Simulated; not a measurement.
# O6W2, PBE: a self-consistent calculation at fixed positions

Program: an electronic-structure code (development build), plane waves with its own PAW datasets. The cell is strained, with displaced atoms. It was generated, and needn't be a real material.

## Input

Lengths are in Å, energies in eV and positions fractional. Keys for the starting density, mixing and convergence are left out.

```yaml
crystal:
  lattice:
    - [5.45292047, -0.01819794, 0.00448325]
    - [-0.01819794, 5.5105526, -0.01967351]
    - [0.00302083, -0.01325608, 3.69605734]
  atoms:
    - { symbol: O, position: [0.25296679, 0.24755252, 0.47947475] }
    - { symbol: O, position: [0.74516692, 0.74782599, 0.51967554] }
    - { symbol: W, position: [0.24437331, 0.25140168, 0.91908649] }
    - { symbol: W, position: [0.74529562, 0.74964468, 0.07458395] }
    - { symbol: O, position: [0.0021889, 0.99715949, 0.99969352] }
    - { symbol: O, position: [0.50242613, 0.0042162, 0.00921405] }
    - { symbol: O, position: [0.50406715, 0.50025411, 0.99522865] }
    - { symbol: O, position: [0.99848611, 0.49807966, 0.99634112] }
kpoints:
  mp_grid: { grid: [4, 3, 5], shift: [0.0, 0.0, 0.5] }
magnetization:
  spin_polarized: false
scf:
  occupations: { method: fermi_dirac }
  lower_state_search: "off"
hamiltonian:
  pseudopotentials: { kind: paw }
  xc: pbe
basis:
  ecutwfc: 420
```

## Result

- Free energy: -24175.2608 eV per cell, -3021.9076 eV per atom (its zero depends on the PAW datasets)
- Energy extrapolated to zero smearing: -24175.2567 eV per cell
- Valence electrons: 64
- k-points at the start of the run: 31
- Spin: not polarised

Electrons near each atom are the smooth valence density's integral over a sphere (radii in Å: O 0.95, W 1.40). The spheres may overlap, only waves up to 11 Å⁻¹ are summed, and the values aren't ionic charges.

| Atom | Electrons |
|---|---|
| O 1 | 6.02 |
| O 2 | 6.00 |
| W 3 | 13.80 |
| W 4 | 13.78 |
| O 5 | 5.74 |
| O 6 | 5.72 |
| O 7 | 5.75 |
| O 8 | 5.74 |

Long-wave Fourier components of the smooth valence density, as its integral over the cell times exp(-iG·r), in electrons:

| h k l | d, Å | Re | Im |
|---|---|---|---|
| 0 1 0 | 5.510 | -0.10 | -0.10 |
| 1 0 0 | 5.453 | -0.21 | 0.21 |
| 1 -1 0 | 3.889 | 27.8 | 0.24 |
| 1 1 0 | 3.863 | -27.7 | -0.76 |
| 0 0 1 | 3.696 | 25.2 | 0.26 |
| 0 1 -1 | 3.080 | -5.85 | 0.58 |
| 1 0 1 | 3.062 | 6.00 | 0.75 |
| 0 1 1 | 3.059 | 5.64 | -0.49 |
| 1 0 -1 | 3.057 | -5.47 | -0.17 |
| 0 2 0 | 2.755 | -4.40 | -0.14 |
| 2 0 0 | 2.726 | -4.29 | -1.34 |
| 1 -1 1 | 2.687 | 2.68 | 0.70 |
| 1 1 -1 | 2.676 | -2.74 | -0.26 |
| 1 -1 -1 | 2.671 | 2.80 | -0.25 |

This state isn't known to be the ground state.
